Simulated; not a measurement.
# Er2Sb2, PBE +U: a self-consistent calculation at fixed positions

Program: an electronic-structure code (development build), plane waves with its own PAW datasets. The cell is a known structure type with other elements put in, at an estimated volume. It was generated, and needn't be a real material.

## Input

Lengths are in Å, energies in eV and positions fractional. Keys for the starting density, mixing and convergence are left out.

```yaml
crystal:
  lattice:
    - [6.26142415, 3.13071207, 3.13071207]
    - [3.13071207, 6.26142415, 3.13071207]
    - [3.13071207, 3.13071207, 6.26142415]
  atoms:
    - { symbol: Er, position: [0.0, 0.0, 0.0], spin: 3.0 }
    - { symbol: Er, position: [0.5, 0.5, 0.5], spin: 3.0 }
    - { symbol: Sb, position: [0.25, 0.25, 0.25] }
    - { symbol: Sb, position: [0.75, 0.75, 0.75] }
kpoints:
  mp_grid: { grid: [5, 5, 5], shift: [0.5, 0.5, 0.5] }
magnetization:
  spin_polarized: true
scf:
  occupations: { method: fermi_dirac }
  lower_state_search: full
hamiltonian:
  pseudopotentials: { kind: paw }
  xc: pbe
  hubbard:
    projectors: all-electron-ortho-atomic
    sites: [{ species: Er, l: f, u_eff: 2.02 }]
basis:
  ecutwfc: 420
```

## Result

- Free energy: -37146.9148 eV per cell, -9286.7287 eV per atom (its zero depends on the PAW datasets)
- Energy extrapolated to zero smearing: -37146.8419 eV per cell
- Valence electrons: 74
- k-points at the start of the run: 63 (the crystal's symmetry wasn't imposed)
- Spin: collinear
- Total spin moment of the cell: about 5.4 μB

Electrons near each atom are the smooth valence density's integral over a sphere (radii in Å: Er 1.40, Sb 1.40). The spheres may overlap, only waves up to 11 Å⁻¹ are summed, and the values aren't ionic charges. The spin moments are the program's own, from other spheres that don't overlap.

| Atom | Electrons | Spin moment, μB |
|---|---|---|
| Er 1 | 19.82 | 2.70 |
| Er 2 | 19.82 | 2.70 |
| Sb 3 | 13.28 | -0.01 |
| Sb 4 | 13.28 | -0.01 |

Long-wave Fourier components of the smooth valence density, as its integral over the cell times exp(-iG·r), in electrons:

| h k l | d, Å | Re | Im |
|---|---|---|---|
| 0 1 1 | 3.615 | 11.5 | 0.00 |
| 1 0 1 | 3.615 | 11.5 | 0.00 |
| 1 1 0 | 3.615 | 11.5 | 0.00 |
| 2 2 2 | 3.615 | 11.5 | 0.00 |
| 1 1 2 | 3.131 | 48.0 | 0.00 |
| 1 2 1 | 3.131 | 48.0 | 0.00 |
| 2 1 1 | 3.131 | 48.0 | 0.00 |
| 2 3 2 | 2.410 | 0.03 | 0.00 |
| 3 2 2 | 2.410 | -0.03 | 0.00 |
| 0 1 -1 | 2.214 | 35.8 | 0.00 |
| 1 0 -1 | 2.214 | 35.8 | 0.00 |
| 1 -1 0 | 2.214 | 35.8 | 0.00 |
| 2 3 3 | 2.214 | 35.8 | 0.00 |
| 3 2 3 | 2.214 | 35.8 | 0.00 |

This state isn't known to be the ground state. An open f shell has many self-consistent states, and a run often ends in a higher one.
